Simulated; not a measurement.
# V2Cu2Li2O8, LDA: a self-consistent calculation at fixed positions

Program: an electronic-structure code (development build), plane waves with its own PAW datasets. The cell is strained, with displaced atoms. It was generated, and needn't be a real material.

## Input

Lengths are in Å, energies in eV and positions fractional. Keys for the starting density, mixing and convergence are left out.

```yaml
crystal:
  lattice:
    - [0.014813, 5.96155, 0.007741]
    - [5.815754, 0.01441, 0.021938]
    - [2.898302, 2.982151, -4.509535]
  atoms:
    - { symbol: V, position: [0.615482, 0.376323, 0.232265] }
    - { symbol: V, position: [0.368356, 0.625898, 0.748766] }
    - { symbol: Cu, position: [0.97686, 0.006146, 0.002779] }
    - { symbol: Cu, position: [0.499818, 0.988345, 0.029817] }
    - { symbol: Li, position: [0.95246, 0.979604, 0.528885] }
    - { symbol: Li, position: [0.992584, 0.490458, 0.506908] }
    - { symbol: O, position: [0.269606, 0.275514, 0.486951] }
    - { symbol: O, position: [0.746798, 0.248072, 0.492451] }
    - { symbol: O, position: [0.750963, 0.766052, 0.496609] }
    - { symbol: O, position: [0.249526, 0.745113, 0.490543] }
    - { symbol: O, position: [0.271648, 0.262651, 0.993193] }
    - { symbol: O, position: [0.273277, 0.73965, 0.000627] }
    - { symbol: O, position: [0.732049, 0.259919, 0.006778] }
    - { symbol: O, position: [0.752704, 0.769918, 0.999896] }
kpoints:
  mp_grid: { grid: [4, 4, 4], shift: [0.5, 0.0, 0.0] }
magnetization:
  spin_polarized: false
scf:
  occupations: { method: fermi_dirac }
  lower_state_search: "off"
hamiltonian:
  pseudopotentials: { kind: paw }
  xc: lda
basis:
  ecutwfc: 420
```

## Result

- Free energy: -23679.5600 eV per cell, -1691.3971 eV per atom (its zero depends on the PAW datasets)
- Energy extrapolated to zero smearing: -23679.4041 eV per cell
- Valence electrons: 118
- k-points at the start of the run: 32
- Spin: not polarised

Electrons near each atom are the smooth valence density's integral over a sphere (radii in Å: V 1.40, Cu 1.40, Li 1.40, O 0.95). The spheres may overlap, only waves up to 11 Å⁻¹ are summed, and the values aren't ionic charges.

| Atom | Electrons |
|---|---|
| V 1 | 13.70 |
| V 2 | 13.27 |
| Cu 3 | 18.48 |
| Cu 4 | 18.74 |
| Li 5 | 3.44 |
| Li 6 | 3.18 |
| O 7 | 5.58 |
| O 8 | 5.49 |
| O 9 | 5.54 |
| O 10 | 5.57 |
| O 11 | 5.58 |
| O 12 | 5.57 |
| O 13 | 5.74 |
| O 14 | 5.61 |

Long-wave Fourier components of the smooth valence density, as its integral over the cell times exp(-iG·r), in electrons:

| h k l | d, Å | Re | Im |
|---|---|---|---|
| 1 0 0 | 4.984 | -13.4 | 2.60 |
| 1 0 1 | 4.972 | 8.08 | 6.50 |
| 0 1 0 | 4.909 | 17.9 | 0.89 |
| 0 1 1 | 4.876 | 17.7 | -3.46 |
| 0 0 1 | 4.524 | 29.1 | -3.95 |
| 1 1 1 | 4.173 | 1.26 | 1.82 |
| 1 -1 0 | 4.153 | 0.12 | 5.78 |
| 1 1 0 | 3.079 | 16.7 | 5.37 |
| 1 -1 1 | 3.065 | -15.8 | 4.32 |
| 1 1 2 | 3.057 | -15.4 | 5.55 |
| 1 -1 -1 | 3.054 | 16.5 | -0.08 |
| 2 0 1 | 2.981 | 8.83 | -0.56 |
| 0 2 1 | 2.908 | 40.6 | -0.66 |
| 1 0 -1 | 2.694 | -15.4 | -1.20 |

This state isn't known to be the ground state.
